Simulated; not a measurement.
# Ti2O4, PBE with spin-orbit coupling: a self-consistent calculation at fixed positions

Program: an electronic-structure code (development build), plane waves with its own PAW datasets. The cell is strained, with displaced atoms. It was generated, and needn't be a real material.

## Input

Lengths are in Å, energies in eV and positions fractional. Keys for the starting density, mixing and convergence are left out.

```yaml
crystal:
  lattice:
    - [-1.83821072, 1.8578877, 4.70582622]
    - [1.84376591, -1.8996849, 4.72464768]
    - [1.84332482, 1.90479901, -4.72243962]
  atoms:
    - { symbol: Ti, position: [0.98657022, 0.97380275, 0.96090692], spin: 1, spin_axis: [0.34038, 0.35173, -0.87202] }
    - { symbol: Ti, position: [0.7586478, 0.23514054, 0.50113202], spin: 1, spin_axis: [0.34038, 0.35173, -0.87202] }
    - { symbol: O, position: [0.19225497, 0.21383002, 0.05354039] }
    - { symbol: O, position: [0.92098619, 0.41419498, 0.47758758] }
    - { symbol: O, position: [0.57775569, 0.09430263, 0.52085179] }
    - { symbol: O, position: [0.80691653, 0.82027312, 0.00436598] }
kpoints:
  mp_grid: { grid: [5, 5, 7], shift: [0.0, 0.5, 0.0] }
magnetization:
  noncollinear: true
  spin_orbit: true
scf:
  occupations: { method: fermi_dirac, width: 0.0177 }
hamiltonian:
  pseudopotentials: { kind: paw_fr }
  xc: pbe
basis:
  ecutwfc: 420
```

## Result

- Free energy: -7272.8946 eV per cell, -1212.1491 eV per atom (its zero depends on the PAW datasets)
- Energy extrapolated to zero smearing: -7272.8946 eV per cell
- Valence electrons: 48
- k-points at the start of the run: 175
- Spin: spinor wavefunctions, with every site's spin moment under 0.01 μB

Electrons near each atom are the smooth valence density's integral over a sphere (radii in Å: Ti 1.40, O 0.95). The spheres may overlap, only waves up to 11 Å⁻¹ are summed, and the values aren't ionic charges.

| Atom | Electrons |
|---|---|
| Ti 1 | 12.90 |
| Ti 2 | 13.50 |
| O 3 | 5.92 |
| O 4 | 5.92 |
| O 5 | 5.99 |
| O 6 | 5.89 |

Long-wave Fourier components of the smooth valence density, as its integral over the cell times exp(-iG·r), in electrons:

| h k l | d, Å | Re | Im |
|---|---|---|---|
| 1 1 -1 | 4.715 | -0.62 | -1.13 |
| 0 1 -1 | 3.505 | 11.9 | 11.8 |
| 1 0 0 | 3.484 | 11.8 | 13.3 |
| 0 1 0 | 3.435 | 11.5 | -12.1 |
| 1 0 -1 | 3.433 | 12.1 | -11.7 |
| 0 0 1 | 2.637 | -0.37 | 0.12 |
| 1 -1 0 | 2.630 | 0.01 | 1.09 |
| 1 2 -2 | 2.423 | -0.16 | 0.01 |
| 2 1 -1 | 2.402 | -1.08 | 1.57 |
| 1 2 -1 | 2.393 | -2.51 | -0.57 |
| 2 1 -2 | 2.391 | -1.59 | -4.26 |
| 2 2 -2 | 2.357 | 8.54 | 0.54 |
| 1 1 -2 | 2.307 | 2.30 | -1.93 |
| 0 2 -1 | 2.304 | 2.34 | 1.98 |

This state isn't known to be the ground state.
